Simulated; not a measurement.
# Cr4Si2O8, PBE +U: a self-consistent calculation at fixed positions

Program: an electronic-structure code (development build), plane waves with its own PAW datasets. The cell is a known structure type with other elements put in, at an estimated volume. It was generated, and needn't be a real material.

## Input

Lengths are in Å, energies in eV and positions fractional. Keys for the starting density, mixing and convergence are left out.

```yaml
crystal:
  lattice:
    - [0.0, 4.08389957, 4.08389957]
    - [4.08389957, 0.0, 4.08389957]
    - [4.08389957, 4.08389957, 0.0]
  atoms:
    - { symbol: Cr, position: [0.625, 0.625, 0.625], spin: 3.0 }
    - { symbol: Cr, position: [0.125, 0.625, 0.625], spin: 3.0 }
    - { symbol: Cr, position: [0.625, 0.625, 0.125], spin: 3.0 }
    - { symbol: Cr, position: [0.625, 0.125, 0.625], spin: 3.0 }
    - { symbol: Si, position: [0.0, 0.0, 0.0] }
    - { symbol: Si, position: [0.25, 0.25, 0.25] }
    - { symbol: O, position: [0.3689, 0.3689, 0.3689] }
    - { symbol: O, position: [0.3567, 0.8811, 0.8811] }
    - { symbol: O, position: [0.3689, 0.3689, 0.8933] }
    - { symbol: O, position: [0.8811, 0.3567, 0.8811] }
    - { symbol: O, position: [0.8933, 0.3689, 0.3689] }
    - { symbol: O, position: [0.8811, 0.8811, 0.8811] }
    - { symbol: O, position: [0.3689, 0.8933, 0.3689] }
    - { symbol: O, position: [0.8811, 0.8811, 0.3567] }
kpoints:
  mp_grid: { grid: [4, 4, 4], shift: [0.0, 0.0, 0.0] }
magnetization:
  spin_polarized: true
scf:
  occupations: { method: fermi_dirac }
hamiltonian:
  pseudopotentials: { kind: paw }
  xc: pbe
  hubbard:
    projectors: all-electron-ortho-atomic
    sites: [{ species: Cr, l: d, u_eff: 3.55 }]
basis:
  ecutwfc: 420
```

## Result

- Free energy: -19321.1125 eV per cell, -1380.0795 eV per atom (its zero depends on the PAW datasets)
- Energy extrapolated to zero smearing: -19321.1102 eV per cell
- Valence electrons: 112
- k-points at the start of the run: 36 (the crystal's symmetry wasn't imposed)
- Spin: collinear
- Total spin moment of the cell: about 0.0 μB

Electrons near each atom are the smooth valence density's integral over a sphere (radii in Å: Cr 1.40, Si 1.40, O 0.95). The spheres may overlap, only waves up to 11 Å⁻¹ are summed, and the values aren't ionic charges. The spin moments are the program's own, from other spheres that don't overlap.

| Atom | Electrons | Spin moment, μB |
|---|---|---|
| Cr 1 | 13.64 | -3.13 |
| Cr 2 | 13.64 | -3.13 |
| Cr 3 | 13.64 | 3.13 |
| Cr 4 | 13.64 | 3.13 |
| Si 5 | 6.35 | 0.00 |
| Si 6 | 6.35 | 0.00 |
| O 7 | 5.87 | 0.04 |
| O 8 | 5.87 | -0.01 |
| O 9 | 5.87 | 0.01 |
| O 10 | 5.87 | -0.04 |
| O 11 | 5.87 | -0.01 |
| O 12 | 5.87 | 0.04 |
| O 13 | 5.87 | -0.04 |
| O 14 | 5.87 | 0.01 |

Long-wave Fourier components of the smooth valence density, as its integral over the cell times exp(-iG·r), in electrons:

| h k l | d, Å | Re | Im |
|---|---|---|---|
| 0 0 1 | 4.716 | -12.4 | 12.4 |
| 0 1 0 | 4.716 | -12.4 | 12.4 |
| 1 0 0 | 4.716 | -12.4 | 12.4 |
| 1 1 1 | 4.716 | -12.4 | -12.4 |
| 1 2 1 | 2.888 | 1.74 | 0.00 |
| 2 1 1 | 2.888 | 1.76 | 0.00 |
| 0 1 -1 | 2.888 | 1.76 | 0.00 |
| 1 0 -1 | 2.888 | 1.75 | 0.00 |
| 1 1 2 | 2.888 | 1.76 | 0.00 |
| 1 -1 0 | 2.888 | 1.76 | 0.00 |
| 0 1 2 | 2.463 | 12.5 | 12.5 |
| 0 2 1 | 2.463 | 12.4 | 12.4 |
| 1 0 2 | 2.463 | 12.4 | 12.4 |
| 1 1 -1 | 2.463 | 12.4 | -12.4 |

This state isn't known to be the ground state.
